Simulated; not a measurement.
# WBr6Rb2, LDA: a self-consistent calculation at fixed positions

Program: an electronic-structure code (development build), plane waves with its own PAW datasets. The cell is a known structure type with other elements put in, then strained and with its atoms displaced. It was generated, and needn't be a real material.

## Input

Lengths are in Å, energies in eV and positions fractional. Keys for the starting density, mixing and convergence are left out.

```yaml
crystal:
  lattice:
    - [-0.007572, 5.242088, 5.205343]
    - [5.219813, -0.046054, 5.243825]
    - [5.214824, 5.275581, -0.041065]
  atoms:
    - { symbol: W, position: [0.975294, 0.974124, 0.030355] }
    - { symbol: Br, position: [0.746625, 0.253164, 0.244799] }
    - { symbol: Br, position: [0.245382, 0.757678, 0.209491] }
    - { symbol: Br, position: [0.236521, 0.782689, 0.741204] }
    - { symbol: Br, position: [0.778123, 0.192565, 0.757432] }
    - { symbol: Br, position: [0.204139, 0.23068, 0.795818] }
    - { symbol: Br, position: [0.73829, 0.759191, 0.256896] }
    - { symbol: Rb, position: [0.244872, 0.259563, 0.23991] }
    - { symbol: Rb, position: [0.811299, 0.712728, 0.746373] }
kpoints:
  mp_grid: { grid: [3, 3, 3], shift: [0.0, 0.0, 0.0] }
magnetization:
  spin_polarized: false
scf:
  occupations: { method: fermi_dirac }
  lower_state_search: "off"
hamiltonian:
  pseudopotentials: { kind: paw }
  xc: lda
basis:
  ecutwfc: 420
```

## Result

- Free energy: -32643.2253 eV per cell, -3627.0250 eV per atom (its zero depends on the PAW datasets)
- Energy extrapolated to zero smearing: -32643.0830 eV per cell
- Valence electrons: 74
- k-points at the start of the run: 14
- Spin: not polarised

Electrons near each atom are the smooth valence density's integral over a sphere (radii in Å: W 1.40, Br 1.40, Rb 1.40). The spheres may overlap, only waves up to 11 Å⁻¹ are summed, and the values aren't ionic charges.

| Atom | Electrons |
|---|---|
| W 1 | 12.49 |
| Br 2 | 6.07 |
| Br 3 | 6.17 |
| Br 4 | 6.11 |
| Br 5 | 6.12 |
| Br 6 | 6.13 |
| Br 7 | 6.17 |
| Rb 8 | 7.42 |
| Rb 9 | 7.43 |

Long-wave Fourier components of the smooth valence density, as its integral over the cell times exp(-iG·r), in electrons:

| h k l | d, Å | Re | Im |
|---|---|---|---|
| 0 1 0 | 6.095 | 13.7 | 1.85 |
| 0 0 1 | 6.088 | 14.6 | -2.10 |
| 1 0 0 | 6.037 | 17.1 | 1.38 |
| 1 1 1 | 6.025 | 12.3 | 1.60 |
| 1 0 1 | 5.281 | 9.02 | 2.21 |
| 1 1 0 | 5.245 | 8.08 | 2.71 |
| 0 1 1 | 5.221 | 7.95 | -0.01 |
| 0 1 -1 | 3.750 | 11.5 | 0.43 |
| 1 -1 0 | 3.717 | 11.1 | -1.05 |
| 1 1 2 | 3.709 | 11.7 | -3.97 |
| 1 0 -1 | 3.701 | 10.9 | -3.23 |
| 1 2 1 | 3.699 | 10.6 | 5.94 |
| 2 1 1 | 3.694 | 10.8 | -2.06 |
| 1 -1 1 | 3.195 | 9.49 | -1.70 |

This state isn't known to be the ground state.
